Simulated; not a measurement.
# Ta4O10, PBE: a self-consistent calculation at fixed positions

Program: an electronic-structure code (development build), plane waves with its own PAW datasets. The cell matches entry 2102123 of the Crystallography Open Database, at 1.000 times its volume per atom.

## Input

Lengths are in Å, energies in eV and positions fractional. Keys for the starting density, mixing and convergence are left out.

```yaml
crystal:
  lattice:
    - [6.39265, 2.42685, 0.0]
    - [6.39265, -2.42685, 0.0]
    - [1.36195, 0.0, -5.35719]
  atoms:
    - { symbol: Ta, position: [0.3865, 0.8925, 0.7377] }
    - { symbol: Ta, position: [0.1075, 0.6135, 0.7623] }
    - { symbol: Ta, position: [0.6135, 0.1075, 0.2623] }
    - { symbol: Ta, position: [0.8925, 0.3865, 0.2377] }
    - { symbol: O, position: [0.102, 0.898, 0.75] }
    - { symbol: O, position: [0.898, 0.102, 0.25] }
    - { symbol: O, position: [0.44, 0.338, 0.01] }
    - { symbol: O, position: [0.662, 0.56, 0.49] }
    - { symbol: O, position: [0.56, 0.662, 0.99] }
    - { symbol: O, position: [0.338, 0.44, 0.51] }
    - { symbol: O, position: [0.73, 0.868, 0.645] }
    - { symbol: O, position: [0.132, 0.27, 0.855] }
    - { symbol: O, position: [0.27, 0.132, 0.355] }
    - { symbol: O, position: [0.868, 0.73, 0.145] }
kpoints:
  mp_grid: { grid: [4, 4, 4], shift: [0.0, 0.0, 0.0] }
magnetization:
  spin_polarized: false
scf:
  occupations: { method: fermi_dirac, width: 0.1018 }
  lower_state_search: "off"
hamiltonian:
  pseudopotentials: { kind: paw }
  xc: pbe
total_charge: 1
basis:
  ecutwfc: 420
```

## Result

- Free energy: -45424.4068 eV per cell, -3244.6005 eV per atom (its zero depends on the PAW datasets)
- Energy extrapolated to zero smearing: -45424.2970 eV per cell
- Valence electrons: 111
- k-points at the start of the run: 24
- Spin: not polarised

Electrons near each atom are the smooth valence density's integral over a sphere (radii in Å: Ta 1.40, O 0.95). The spheres may overlap, only waves up to 11 Å⁻¹ are summed, and the values aren't ionic charges.

| Atom | Electrons |
|---|---|
| Ta 1 | 12.41 |
| Ta 2 | 12.41 |
| Ta 3 | 12.41 |
| Ta 4 | 12.41 |
| O 5 | 5.78 |
| O 6 | 5.78 |
| O 7 | 5.93 |
| O 8 | 5.93 |
| O 9 | 5.93 |
| O 10 | 5.93 |
| O 11 | 5.76 |
| O 12 | 5.76 |
| O 13 | 5.76 |
| O 14 | 5.76 |

Long-wave Fourier components of the smooth valence density, as its integral over the cell times exp(-iG·r), in electrons:

| h k l | d, Å | Re | Im |
|---|---|---|---|
| 1 1 0 | 6.196 | -10.8 | 0.00 |
| 0 1 0 | 4.519 | -0.67 | 0.00 |
| 1 0 0 | 4.519 | -0.67 | 0.00 |
| 0 1 1 | 3.618 | -26.4 | 0.00 |
| 1 0 1 | 3.618 | 26.4 | 0.00 |
| 0 1 -1 | 3.311 | 19.7 | 0.00 |
| 1 0 -1 | 3.311 | -19.7 | 0.00 |
| 1 2 0 | 3.146 | 2.31 | 0.00 |
| 2 1 0 | 3.146 | 2.31 | 0.00 |
| 2 2 0 | 3.098 | -26.8 | 0.00 |
| 1 2 1 | 2.966 | 18.9 | 0.00 |
| 2 1 1 | 2.966 | -18.9 | 0.00 |
| 1 1 2 | 2.714 | 10.2 | 0.00 |
| 0 0 2 | 2.679 | -18.2 | 0.00 |

This state isn't known to be the ground state.
